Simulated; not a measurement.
# Si4Er2Pd4, r2SCAN +U: a self-consistent calculation at fixed positions

Program: an electronic-structure code (development build), plane waves with its own PAW datasets. The cell matches entry 1541048 of the Crystallography Open Database, at 0.975 times its volume per atom.

## Input

Lengths are in Å, energies in eV and positions fractional. Keys for the starting density, mixing and convergence are left out.

```yaml
crystal:
  lattice:
    - [-2.01899667, 2.01899667, 4.88634877]
    - [2.01899667, -2.01899667, 4.88634877]
    - [4.03799334, 4.03799334, -9.77269754]
  atoms:
    - { symbol: Si, position: [0.384, 0.384, 0.0] }
    - { symbol: Si, position: [0.384, 0.384, 0.5] }
    - { symbol: Si, position: [0.616, 0.616, 0.0] }
    - { symbol: Si, position: [0.616, 0.616, 0.5] }
    - { symbol: Er, position: [0.0, 0.0, 0.0], spin: 3.0 }
    - { symbol: Er, position: [0.0, 0.0, 0.5], spin: 3.0 }
    - { symbol: Pd, position: [0.75, 0.25, 0.25], spin: 1.0 }
    - { symbol: Pd, position: [0.75, 0.25, 0.75], spin: 1.0 }
    - { symbol: Pd, position: [0.25, 0.75, 0.25], spin: 1.0 }
    - { symbol: Pd, position: [0.25, 0.75, 0.75], spin: 1.0 }
kpoints:
  mp_grid: { grid: [5, 5, 3], shift: [0.5, 0.5, 0.0] }
magnetization:
  spin_polarized: true
scf:
  occupations: { method: fermi_dirac }
hamiltonian:
  pseudopotentials: { kind: paw }
  xc: r2scan
  hubbard:
    projectors: all-electron-ortho-atomic
    sites: [{ species: Pd, l: d, u_eff: 3.76 }]
basis:
  ecutwfc: 500
```

## Result

- Free energy: -54703.1773 eV per cell, -5470.3177 eV per atom (its zero depends on the PAW datasets)
- Energy extrapolated to zero smearing: -54703.0977 eV per cell
- Valence electrons: 132
- k-points at the start of the run: 38 (the crystal's symmetry wasn't imposed)
- Spin: collinear
- Total spin moment of the cell: about 5.8 μB

Electrons near each atom are the smooth valence density's integral over a sphere (radii in Å: Si 1.40, Er 1.40, Pd 1.40). The spheres may overlap, only waves up to 11 Å⁻¹ are summed, and the values aren't ionic charges. The spin moments are the program's own, from other spheres that don't overlap.

| Atom | Electrons | Spin moment, μB |
|---|---|---|
| Si 1 | 3.90 | -0.01 |
| Si 2 | 3.90 | -0.01 |
| Si 3 | 3.90 | -0.01 |
| Si 4 | 3.90 | -0.01 |
| Er 5 | 19.81 | 2.93 |
| Er 6 | 19.81 | 2.93 |
| Pd 7 | 17.81 | 0.00 |
| Pd 8 | 17.81 | 0.00 |
| Pd 9 | 17.81 | 0.00 |
| Pd 10 | 17.81 | 0.00 |

Long-wave Fourier components of the smooth valence density, as its integral over the cell times exp(-iG·r), in electrons:

| h k l | d, Å | Re | Im |
|---|---|---|---|
| 1 1 -2 | 4.886 | -23.0 | 0.00 |
| 0 1 0 | 3.732 | 27.2 | 0.00 |
| 0 1 -2 | 3.732 | 27.2 | 0.00 |
| 1 0 0 | 3.732 | 27.2 | 0.00 |
| 1 0 -2 | 3.732 | 27.2 | 0.00 |
| 0 0 2 | 2.855 | -13.6 | 0.00 |
| 1 -1 0 | 2.855 | -13.7 | 0.00 |
| 1 2 -4 | 2.535 | 26.5 | 0.00 |
| 1 2 -2 | 2.535 | 26.5 | 0.00 |
| 2 1 -4 | 2.535 | 26.5 | 0.00 |
| 2 1 -2 | 2.535 | 26.5 | 0.00 |
| 0 2 -2 | 2.465 | 64.0 | 0.00 |
| 1 1 0 | 2.465 | 64.0 | 0.00 |
| 1 1 -4 | 2.465 | 64.0 | 0.00 |

This state isn't known to be the ground state. An open f shell has many self-consistent states, and a run often ends in a higher one.
